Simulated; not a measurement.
# Cl2F2O2, LDA: a self-consistent calculation at fixed positions

Program: an electronic-structure code (development build), plane waves with its own PAW datasets. The cell is a known structure type with other elements put in, at an estimated volume. It was generated, and needn't be a real material.

## Input

Lengths are in Å, energies in eV and positions fractional. Keys for the starting density, mixing and convergence are left out.

```yaml
crystal:
  lattice:
    - [3.713692, 0.0, 0.0]
    - [0.0, 3.713692, 0.0]
    - [0.0, 0.0, 6.095574]
  atoms:
    - { symbol: Cl, position: [0.25, 0.25, 0.6491] }
    - { symbol: Cl, position: [0.75, 0.75, 0.3509] }
    - { symbol: F, position: [0.75, 0.25, 0.0] }
    - { symbol: F, position: [0.25, 0.75, 0.0] }
    - { symbol: O, position: [0.25, 0.25, 0.20445] }
    - { symbol: O, position: [0.75, 0.75, 0.79555] }
kpoints:
  mp_grid: { grid: [5, 5, 3], shift: [0.0, 0.0, 0.5] }
magnetization:
  spin_polarized: false
scf:
  occupations: { method: fermi_dirac, width: 0.0195 }
  lower_state_search: "off"
hamiltonian:
  pseudopotentials: { kind: paw }
  xc: lda
basis:
  ecutwfc: 420
```

## Result

- Free energy: -4766.4561 eV per cell, -794.4093 eV per atom (its zero depends on the PAW datasets)
- Energy extrapolated to zero smearing: -4766.4500 eV per cell
- Valence electrons: 40
- k-points at the start of the run: 12
- Spin: not polarised

Electrons near each atom are the smooth valence density's integral over a sphere (radii in Å: Cl 1.28, F 0.96, O 0.95). The spheres may overlap, only waves up to 11 Å⁻¹ are summed, and the values aren't ionic charges.

| Atom | Electrons |
|---|---|
| Cl 1 | 5.73 |
| Cl 2 | 5.73 |
| F 3 | 6.37 |
| F 4 | 6.37 |
| O 5 | 5.00 |
| O 6 | 5.00 |

Long-wave Fourier components of the smooth valence density, as its integral over the cell times exp(-iG·r), in electrons:

| h k l | d, Å | Re | Im |
|---|---|---|---|
| 0 0 1 | 6.096 | 9.39 | 0.00 |
| 0 1 1 | 3.171 | -2.53 | 0.00 |
| 0 1 -1 | 3.171 | 2.53 | 0.00 |
| 1 0 1 | 3.171 | -2.53 | 0.00 |
| 1 0 -1 | 3.171 | 2.53 | 0.00 |
| 0 0 2 | 3.048 | 1.65 | 0.00 |
| 1 1 0 | 2.626 | -3.04 | 0.00 |
| 1 -1 0 | 2.626 | 3.04 | 0.00 |
| 1 1 1 | 2.412 | 9.96 | 0.00 |
| 1 1 -1 | 2.412 | 9.96 | 0.00 |
| 1 -1 1 | 2.412 | -9.96 | 0.00 |
| 1 -1 -1 | 2.412 | -9.96 | 0.00 |
| 0 1 2 | 2.356 | -7.72 | 0.00 |
| 0 1 -2 | 2.356 | 7.72 | 0.00 |

This state isn't known to be the ground state.
